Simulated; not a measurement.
# ReLuBa2O6, r2SCAN: a self-consistent calculation at fixed positions

Program: an electronic-structure code (development build), plane waves with its own PAW datasets. The cell is a known structure type with other elements put in, at an estimated volume. It was generated, and needn't be a real material.

## Input

Lengths are in Å, energies in eV and positions fractional. Keys for the starting density, mixing and convergence are left out.

```yaml
crystal:
  lattice:
    - [0.0, 4.19342524, 4.19342524]
    - [4.19342524, 0.0, 4.19342524]
    - [4.19342524, 4.19342524, 0.0]
  atoms:
    - { symbol: Re, position: [0.0, 0.0, 0.0], spin: 2.0 }
    - { symbol: Lu, position: [0.5, 0.5, 0.5] }
    - { symbol: Ba, position: [0.25, 0.25, 0.25] }
    - { symbol: Ba, position: [0.75, 0.75, 0.75] }
    - { symbol: O, position: [0.762315395, 0.237684605, 0.237684605] }
    - { symbol: O, position: [0.237684605, 0.762315395, 0.762315395] }
    - { symbol: O, position: [0.237684605, 0.762315395, 0.237684605] }
    - { symbol: O, position: [0.762315395, 0.237684605, 0.762315395] }
    - { symbol: O, position: [0.237684605, 0.237684605, 0.762315395] }
    - { symbol: O, position: [0.762315395, 0.762315395, 0.237684605] }
kpoints:
  mp_grid: { grid: [4, 4, 4], shift: [0.0, 0.0, 0.0] }
magnetization:
  spin_polarized: true
scf:
  occupations: { method: fermi_dirac }
hamiltonian:
  pseudopotentials: { kind: paw }
  xc: r2scan
basis:
  ecutwfc: 500
```

## Result

- Free energy: -40978.6837 eV per cell, -4097.8684 eV per atom (its zero depends on the PAW datasets)
- Energy extrapolated to zero smearing: -40978.6280 eV per cell
- Valence electrons: 96
- k-points at the start of the run: 8
- Spin: collinear
- Total spin moment of the cell: about 2.0 μB

Electrons near each atom are the smooth valence density's integral over a sphere (radii in Å: Re 1.40, Lu 1.40, Ba 1.40, O 0.95). The spheres may overlap, only waves up to 11 Å⁻¹ are summed, and the values aren't ionic charges. The spin moments are the program's own, from other spheres that don't overlap.

| Atom | Electrons | Spin moment, μB |
|---|---|---|
| Re 1 | 14.10 | 0.96 |
| Lu 2 | 23.19 | 0.02 |
| Ba 3 | 7.35 | 0.01 |
| Ba 4 | 7.35 | 0.01 |
| O 5 | 5.74 | 0.04 |
| O 6 | 5.74 | 0.04 |
| O 7 | 5.74 | 0.04 |
| O 8 | 5.74 | 0.04 |
| O 9 | 5.74 | 0.04 |
| O 10 | 5.74 | 0.04 |

Long-wave Fourier components of the smooth valence density, as its integral over the cell times exp(-iG·r), in electrons:

| h k l | d, Å | Re | Im |
|---|---|---|---|
| 0 0 1 | 4.842 | -7.13 | 0.00 |
| 0 1 0 | 4.842 | -7.13 | 0.00 |
| 1 0 0 | 4.842 | -7.13 | 0.00 |
| 1 1 1 | 4.842 | -7.13 | 0.00 |
| 0 1 1 | 4.193 | 30.3 | 0.00 |
| 1 0 1 | 4.193 | 30.3 | 0.00 |
| 1 1 0 | 4.193 | 30.3 | 0.00 |
| 0 1 -1 | 2.965 | 22.9 | 0.00 |
| 1 0 -1 | 2.965 | 22.9 | 0.00 |
| 1 1 2 | 2.965 | 22.9 | 0.00 |
| 1 2 1 | 2.965 | 22.9 | 0.00 |
| 1 -1 0 | 2.965 | 22.9 | 0.00 |
| 2 1 1 | 2.965 | 22.9 | 0.00 |
| 0 1 2 | 2.529 | -9.46 | 0.00 |

This state isn't known to be the ground state.
